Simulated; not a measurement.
# K2S2Au2, Hartree-Fock: a self-consistent calculation at fixed positions

Program: an electronic-structure code (development build), plane waves with its own PAW datasets. The cell is a crystal's, with a point defect. It was generated, and needn't be a real material.

## Input

Lengths are in Å, energies in eV and positions fractional. Keys for the starting density, mixing and convergence are left out.

```yaml
crystal:
  lattice:
    - [3.191534, 4.056272, 0.064354]
    - [3.061243, -3.951641, -0.083441]
    - [0.019741, -0.122755, -6.457156]
  atoms:
    - { symbol: K, position: [0.368478, 0.636267, 0.736485] }
    - { symbol: K, position: [0.588102, 0.388391, 0.250215] }
    - { symbol: S, position: [0.009025, 0.02222, 0.981797] }
    - { symbol: Au, position: [0.956372, 0.991534, 0.474543] }
    - { symbol: Au, position: [0.824385, 0.210004, 0.784724] }
    - { symbol: S, position: [0.215591, 0.804354, 0.277962] }
kpoints:
  mp_grid: { grid: [2, 2, 2], shift: [0, 0, 0] }
magnetization:
  spin_polarized: false
scf:
  occupations: { method: fermi_dirac, width: 0.0535 }
hamiltonian:
  pseudopotentials: { kind: paw }
  xc: hf
basis:
  ecutwfc: 420
```

## Result

The hybrid ran on the mesh above. Its free energy and density were then corrected to a 4×4×3 mesh, by adding the change that a PBE run showed between the two meshes.

- Free energy: -30854.9565 eV per cell, -5142.4928 eV per atom (its zero depends on the PAW datasets)
- Valence electrons: 68
- k-points at the start of the run: 8
- Spin: not polarised

Electrons near each atom are the smooth valence density's integral over a sphere (radii in Å: K 1.40, S 1.32, Au 1.40). The spheres may overlap, only waves up to 11 Å⁻¹ are summed, and the values aren't ionic charges.

| Atom | Electrons |
|---|---|
| K 1 | 7.84 |
| K 2 | 7.84 |
| S 3 | 5.99 |
| Au 4 | 18.05 |
| Au 5 | 18.43 |
| S 6 | 5.49 |

Long-wave Fourier components of the smooth valence density, as the integral over the cell of the density times exp(-iG·r), in electrons:

| h k l | d, Å | Re | Im |
|---|---|---|---|
| 0 0 1 | 6.454 | -9.64 | 9.25 |
| 1 0 0 | 5.006 | 17.4 | 12.1 |
| 0 1 0 | 4.848 | 15.8 | -9.84 |
| 1 -1 0 | 4.000 | 4.77 | 11.2 |
| 1 0 -1 | 3.990 | -0.51 | -5.16 |
| 0 1 1 | 3.930 | -0.96 | -4.09 |
| 1 0 1 | 3.922 | -15.9 | 4.64 |
| 0 1 -1 | 3.825 | -17.8 | -6.36 |
| 1 -1 -1 | 3.459 | 9.66 | 9.90 |
| 1 -1 1 | 3.344 | -30.9 | -11.5 |
| 0 0 2 | 3.227 | -10.0 | 10.1 |
| 1 1 0 | 3.125 | 39.0 | 1.10 |
| 1 1 1 | 2.821 | -3.28 | 2.64 |
| 1 1 -1 | 2.805 | -10.2 | -11.3 |

This state isn't known to be the ground state.
